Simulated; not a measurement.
# Cu2Cl8Na4, PBEsol: a self-consistent calculation at fixed positions

Program: an electronic-structure code (development build), plane waves with its own PAW datasets. The cell is a known structure type with other elements put in, then strained and with its atoms displaced. It was generated, and needn't be a real material.

## Input

Lengths are in Å, energies in eV and positions fractional. Keys for the starting density, mixing and convergence are left out.

```yaml
crystal:
  lattice:
    - [3.845693, 0.089576, 0.099897]
    - [0.256911, 11.179111, -0.037781]
    - [-0.115558, -0.029292, 6.511195]
  atoms:
    - { symbol: Cu, position: [0.975458, 0.001746, 0.982957] }
    - { symbol: Cu, position: [0.013965, 0.50877, 0.490073] }
    - { symbol: Cl, position: [0.589529, 0.451292, 0.230584] }
    - { symbol: Cl, position: [0.46935, 0.943071, 0.209791] }
    - { symbol: Cl, position: [0.460881, 0.566192, 0.695338] }
    - { symbol: Cl, position: [0.482404, 0.051419, 0.772735] }
    - { symbol: Na, position: [0.525658, 0.188214, 0.406001] }
    - { symbol: Na, position: [0.487894, 0.705816, 0.113797] }
    - { symbol: Na, position: [0.447853, 0.823848, 0.584954] }
    - { symbol: Na, position: [0.59859, 0.332161, 0.895196] }
    - { symbol: Cl, position: [0.009426, 0.169023, 0.10556] }
    - { symbol: Cl, position: [0.985748, 0.691526, 0.400607] }
    - { symbol: Cl, position: [0.990866, 0.792227, 0.8563] }
    - { symbol: Cl, position: [0.95981, 0.307241, 0.619373] }
kpoints:
  mp_grid: { grid: [5, 2, 3], shift: [0.0, 0.5, 0.0] }
magnetization:
  spin_polarized: false
scf:
  occupations: { method: fermi_dirac }
  lower_state_search: "off"
hamiltonian:
  pseudopotentials: { kind: paw }
  xc: pbesol
basis:
  ecutwfc: 420
```

## Result

- Free energy: -27582.8603 eV per cell, -1970.2043 eV per atom (its zero depends on the PAW datasets)
- Energy extrapolated to zero smearing: -27582.7143 eV per cell
- Valence electrons: 130
- k-points at the start of the run: 15
- Spin: not polarised

Electrons near each atom are the smooth valence density's integral over a sphere (radii in Å: Cu 1.40, Cl 1.28, Na 1.40). The spheres may overlap, only waves up to 11 Å⁻¹ are summed, and the values aren't ionic charges.

| Atom | Electrons |
|---|---|
| Cu 1 | 18.72 |
| Cu 2 | 18.58 |
| Cl 3 | 6.20 |
| Cl 4 | 6.22 |
| Cl 5 | 6.22 |
| Cl 6 | 6.23 |
| Na 7 | 8.29 |
| Na 8 | 8.34 |
| Na 9 | 8.38 |
| Na 10 | 8.47 |
| Cl 11 | 6.38 |
| Cl 12 | 6.33 |
| Cl 13 | 6.24 |
| Cl 14 | 6.28 |

Long-wave Fourier components of the smooth valence density, as its integral over the cell times exp(-iG·r), in electrons:

| h k l | d, Å | Re | Im |
|---|---|---|---|
| 0 1 0 | 11.170 | 0.89 | 2.85 |
| 0 0 1 | 6.512 | -0.98 | 1.47 |
| 0 1 -1 | 5.647 | 33.0 | -4.59 |
| 0 1 1 | 5.604 | 34.5 | -0.45 |
| 0 2 0 | 5.585 | 14.1 | -1.50 |
| 0 2 -1 | 4.258 | 11.3 | 2.81 |
| 0 2 1 | 4.221 | -6.48 | 3.67 |
| 1 0 0 | 3.844 | 4.98 | 5.10 |
| 0 3 0 | 3.723 | -0.23 | -3.02 |
| 1 1 0 | 3.687 | 7.42 | -2.78 |
| 1 -1 0 | 3.584 | -10.3 | -0.96 |
| 1 0 1 | 3.322 | 0.97 | 9.46 |
| 1 0 -1 | 3.298 | -0.14 | 3.92 |
| 0 0 2 | 3.256 | 25.5 | 0.75 |

This state isn't known to be the ground state.
